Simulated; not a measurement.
# Ba2ZnN2, PBE: a self-consistent calculation at fixed positions

Program: an electronic-structure code (development build), plane waves with its own PAW datasets. The cell is strained, with displaced atoms. It was generated, and needn't be a real material.

## Input

Lengths are in Å, energies in eV and positions fractional. Keys for the starting density, mixing and convergence are left out.

```yaml
crystal:
  lattice:
    - [-0.005872, 4.166299, -0.108707]
    - [4.424688, -0.005872, -0.075929]
    - [2.328778, 2.251115, -6.766933]
  atoms:
    - { symbol: Ba, position: [0.354974, 0.347078, 0.304935] }
    - { symbol: Ba, position: [0.65716, 0.650598, 0.683819] }
    - { symbol: Zn, position: [0.005543, 0.998056, 0.009602] }
    - { symbol: "N", position: [0.156521, 0.124998, 0.713421] }
    - { symbol: "N", position: [0.838756, 0.864955, 0.291316] }
kpoints:
  mp_grid: { grid: [5, 4, 3], shift: [0.5, 0.0, 0.5] }
magnetization:
  spin_polarized: false
scf:
  occupations: { method: fermi_dirac }
  lower_state_search: "off"
hamiltonian:
  pseudopotentials: { kind: paw }
  xc: pbe
basis:
  ecutwfc: 420
```

## Result

- Free energy: -15988.0956 eV per cell, -3197.6191 eV per atom (its zero depends on the PAW datasets)
- Energy extrapolated to zero smearing: -15988.0931 eV per cell
- Valence electrons: 42
- k-points at the start of the run: 31
- Spin: not polarised

Electrons near each atom are the smooth valence density's integral over a sphere (radii in Å: Ba 1.40, Zn 1.40, N 1.02). The spheres may overlap, only waves up to 11 Å⁻¹ are summed, and the values aren't ionic charges.

| Atom | Electrons |
|---|---|
| Ba 1 | 7.38 |
| Ba 2 | 7.39 |
| Zn 3 | 11.64 |
| N 4 | 4.59 |
| N 5 | 4.67 |

Long-wave Fourier components of the smooth valence density, as its integral over the cell times exp(-iG·r), in electrons:

| h k l | d, Å | Re | Im |
|---|---|---|---|
| 0 0 1 | 6.665 | 2.79 | -0.80 |
| 0 1 1 | 4.242 | 8.55 | -0.66 |
| 0 1 0 | 4.154 | 9.41 | 0.27 |
| 1 0 1 | 4.033 | 9.77 | -0.91 |
| 1 0 0 | 3.916 | 8.14 | -0.02 |
| 0 0 2 | 3.332 | -4.19 | -1.27 |
| 0 1 2 | 3.191 | 9.12 | -0.36 |
| 1 0 2 | 3.119 | 9.41 | -1.00 |
| 0 1 -1 | 3.081 | 9.27 | 0.14 |
| 1 -1 0 | 3.037 | 22.4 | -0.83 |
| 1 1 1 | 3.025 | 22.3 | -0.45 |
| 1 0 -1 | 2.962 | 8.36 | -0.46 |
| 1 1 2 | 2.821 | 3.83 | -1.30 |
| 1 -1 1 | 2.778 | 5.30 | -0.84 |

This state isn't known to be the ground state.
